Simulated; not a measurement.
# TlS2CrSe, PBEsol: a self-consistent calculation at fixed positions

Program: an electronic-structure code (development build), plane waves with its own PAW datasets. The cell is a crystal's, with a point defect. It was generated, and needn't be a real material.

## Input

Lengths are in Å, energies in eV and positions fractional. Keys for the starting density, mixing and convergence are left out.

```yaml
crystal:
  lattice:
    - [3.769507, -0.000817, -0.004858]
    - [-1.885461, 3.25131, -0.006484]
    - [-1.895022, 1.062786, 7.813047]
  atoms:
    - { symbol: Tl, position: [0.163392, 0.809594, 0.518061] }
    - { symbol: S, position: [0.343541, 0.583182, 0.156047] }
    - { symbol: Cr, position: [0.988024, 0.987826, 0.998671] }
    - { symbol: S, position: [0.614564, 0.390335, 0.822407] }
    - { symbol: Se, position: [0.804581, 0.342935, 0.248551] }
kpoints:
  mp_grid: { grid: [6, 6, 3], shift: [0.0, 0.0, 0.0] }
magnetization:
  spin_polarized: false
scf:
  occupations: { method: methfessel_paxton, width: 0.015 }
  lower_state_search: "off"
hamiltonian:
  pseudopotentials: { kind: paw }
  xc: pbesol
basis:
  ecutwfc: 420
```

## Result

- Free energy: -21836.0004 eV per cell, -4367.2001 eV per atom (its zero depends on the PAW datasets)
- Energy extrapolated to zero smearing: -21836.0004 eV per cell
- Valence electrons: 55
- k-points at the start of the run: 56
- Spin: not polarised

Electrons near each atom are the smooth valence density's integral over a sphere (radii in Å: Tl 1.40, S 1.32, Cr 1.40, Se 1.40). The spheres may overlap, only waves up to 11 Å⁻¹ are summed, and the values aren't ionic charges.

| Atom | Electrons |
|---|---|
| Tl 1 | 11.22 |
| S 2 | 5.92 |
| Cr 3 | 13.26 |
| S 4 | 5.19 |
| Se 5 | 15.60 |

Long-wave Fourier components of the smooth valence density, as its integral over the cell times exp(-iG·r), in electrons:

| h k l | d, Å | Re | Im |
|---|---|---|---|
| 0 0 1 | 7.814 | 6.92 | -13.1 |
| 0 0 2 | 3.907 | 3.15 | -2.44 |
| 1 -1 -1 | 3.230 | 11.5 | -4.68 |
| 1 0 0 | 3.227 | 13.6 | 4.53 |
| 0 1 0 | 3.222 | 1.46 | -2.19 |
| 1 0 -1 | 3.145 | -3.47 | 10.4 |
| 1 -1 0 | 3.143 | -4.97 | -8.45 |
| 0 1 1 | 3.128 | -2.69 | 0.56 |
| 0 1 -1 | 2.849 | 11.7 | -11.6 |
| 1 -1 -2 | 2.849 | 12.2 | -3.38 |
| 1 0 1 | 2.843 | 11.6 | 2.25 |
| 1 0 -2 | 2.683 | 13.4 | -13.3 |
| 1 -1 1 | 2.678 | 14.1 | 14.6 |
| 0 1 2 | 2.665 | 20.8 | 14.9 |

This state isn't known to be the ground state.
